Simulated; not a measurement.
# Ni2Dy2In4, PBE: a self-consistent calculation at fixed positions

Program: an electronic-structure code (development build), plane waves with its own PAW datasets. The cell is a known structure type with other elements put in, at an estimated volume. It was generated, and needn't be a real material.

## Input

Lengths are in Å, energies in eV and positions fractional. Keys for the starting density, mixing and convergence are left out.

```yaml
crystal:
  lattice:
    - [4.28684689, 0.0, 0.0]
    - [2.14342295, -5.17576693, 0.0]
    - [0.0, 0.0, -7.2520347]
  atoms:
    - { symbol: Ni, position: [0.78756, 0.42488, 0.75] }
    - { symbol: Ni, position: [0.21244, 0.57512, 0.25] }
    - { symbol: Dy, position: [0.06858, 0.86284, 0.75] }
    - { symbol: Dy, position: [0.93142, 0.13716, 0.25] }
    - { symbol: In, position: [0.35706, 0.28588, 0.95022] }
    - { symbol: In, position: [0.64294, 0.71412, 0.45022] }
    - { symbol: In, position: [0.64294, 0.71412, 0.04978] }
    - { symbol: In, position: [0.35706, 0.28588, 0.54978] }
kpoints:
  mp_grid: { grid: [5, 4, 3], shift: [0.5, 0.5, 0.0] }
magnetization:
  spin_polarized: true
scf:
  occupations: { method: cold, width: 0.1355 }
hamiltonian:
  pseudopotentials: { kind: paw }
  xc: pbe
basis:
  ecutwfc: 420
```

## Result

- Free energy: -55284.6965 eV per cell, -6910.5871 eV per atom (its zero depends on the PAW datasets)
- Energy extrapolated to zero smearing: -55284.6942 eV per cell
- Valence electrons: 128
- k-points at the start of the run: 20
- Spin: collinear
- Total spin moment of the cell: about 9.7 μB

Electrons near each atom are the smooth valence density's integral over a sphere (radii in Å: Ni 1.38, Dy 1.40, In 1.40). The spheres may overlap, only waves up to 11 Å⁻¹ are summed, and the values aren't ionic charges. The spin moments are the program's own, from other spheres that don't overlap.

| Atom | Electrons | Spin moment, μB |
|---|---|---|
| Ni 1 | 17.72 | 0.02 |
| Ni 2 | 17.72 | 0.02 |
| Dy 3 | 17.84 | 4.66 |
| Dy 4 | 17.84 | 4.66 |
| In 5 | 11.66 | 0.00 |
| In 6 | 11.66 | 0.00 |
| In 7 | 11.66 | 0.00 |
| In 8 | 11.66 | 0.00 |

Long-wave Fourier components of the smooth valence density, as its integral over the cell times exp(-iG·r), in electrons:

| h k l | d, Å | Re | Im |
|---|---|---|---|
| 0 1 0 | 5.176 | -16.9 | 0.00 |
| 0 1 1 | 4.213 | 2.39 | 0.00 |
| 0 1 -1 | 4.213 | -2.39 | 0.00 |
| 1 1 0 | 3.961 | 11.0 | 0.00 |
| 1 0 0 | 3.961 | 11.0 | 0.00 |
| 0 0 2 | 3.626 | -29.5 | 0.00 |
| 1 1 1 | 3.476 | 8.62 | 0.00 |
| 1 1 -1 | 3.476 | -8.62 | 0.00 |
| 1 0 1 | 3.476 | -8.62 | 0.00 |
| 1 0 -1 | 3.476 | 8.62 | 0.00 |
| 0 1 2 | 2.970 | 2.53 | 0.00 |
| 0 1 -2 | 2.970 | 2.53 | 0.00 |
| 1 2 0 | 2.688 | 14.2 | 0.00 |
| 1 -1 0 | 2.688 | 14.2 | 0.00 |

This state isn't known to be the ground state. An open f shell has many self-consistent states, and a run often ends in a higher one.
